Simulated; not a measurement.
# Eu4Zn2P4, PBE: a self-consistent calculation at fixed positions

Program: an electronic-structure code (development build), plane waves with its own PAW datasets. The cell matches entry 1562573 of the Crystallography Open Database, at 1.028 times its volume per atom.

## Input

Lengths are in Å, energies in eV and positions fractional. Keys for the starting density, mixing and convergence are left out.

```yaml
crystal:
  lattice:
    - [4.216318, 0.0, 0.0]
    - [2.108159, -8.036104, 0.0]
    - [0.0, 0.0, -7.368288]
  atoms:
    - { symbol: Eu, position: [0.70535, 0.5893, 0.53265] }
    - { symbol: Eu, position: [0.29465, 0.4107, 0.03265] }
    - { symbol: Eu, position: [0.53542, 0.92916, 0.20223] }
    - { symbol: Eu, position: [0.46458, 0.07084, 0.70223] }
    - { symbol: Zn, position: [0.90593, 0.18814, 0.35003] }
    - { symbol: Zn, position: [0.09407, 0.81186, 0.85003] }
    - { symbol: P, position: [0.93936, 0.12128, 0.9999] }
    - { symbol: P, position: [0.06064, 0.87872, 0.4999] }
    - { symbol: P, position: [0.66727, 0.66546, 0.9285] }
    - { symbol: P, position: [0.33273, 0.33454, 0.4285] }
kpoints:
  mp_grid: { grid: [5, 3, 3], shift: [0.5, 0.5, 0.5] }
magnetization:
  spin_polarized: false
scf:
  occupations: { method: fermi_dirac }
  lower_state_search: "off"
hamiltonian:
  pseudopotentials: { kind: paw }
  xc: pbe
basis:
  ecutwfc: 420
```

## Result

- Free energy: -44710.0079 eV per cell, -4471.0008 eV per atom (its zero depends on the PAW datasets)
- Energy extrapolated to zero smearing: -44708.2614 eV per cell
- Valence electrons: 112
- k-points at the start of the run: 16
- Spin: not polarised

Electrons near each atom are the smooth valence density's integral over a sphere (radii in Å: Eu 1.40, Zn 1.40, P 1.39). The spheres may overlap, only waves up to 11 Å⁻¹ are summed, and the values aren't ionic charges.

| Atom | Electrons |
|---|---|
| Eu 1 | 14.71 |
| Eu 2 | 14.71 |
| Eu 3 | 14.76 |
| Eu 4 | 14.76 |
| Zn 5 | 11.27 |
| Zn 6 | 11.27 |
| P 7 | 4.45 |
| P 8 | 4.45 |
| P 9 | 4.51 |
| P 10 | 4.51 |

Long-wave Fourier components of the smooth valence density, as its integral over the cell times exp(-iG·r), in electrons:

| h k l | d, Å | Re | Im |
|---|---|---|---|
| 0 1 0 | 8.036 | 12.3 | 0.00 |
| 0 1 1 | 5.431 | -10.3 | 1.24 |
| 0 1 -1 | 5.431 | 10.3 | 1.24 |
| 1 0 0 | 4.078 | -11.5 | 0.00 |
| 1 1 0 | 4.078 | -11.5 | 0.00 |
| 0 2 0 | 4.018 | 9.12 | 0.00 |
| 0 0 2 | 3.684 | 5.00 | -0.02 |
| 1 0 1 | 3.568 | 6.63 | -19.5 |
| 1 0 -1 | 3.568 | -6.63 | -19.5 |
| 1 1 1 | 3.568 | -6.63 | 19.5 |
| 1 1 -1 | 3.568 | 6.63 | 19.5 |
| 0 2 1 | 3.528 | 11.9 | 23.0 |
| 0 2 -1 | 3.528 | -11.9 | 23.0 |
| 0 1 2 | 3.349 | -32.3 | 0.97 |

This state isn't known to be the ground state.
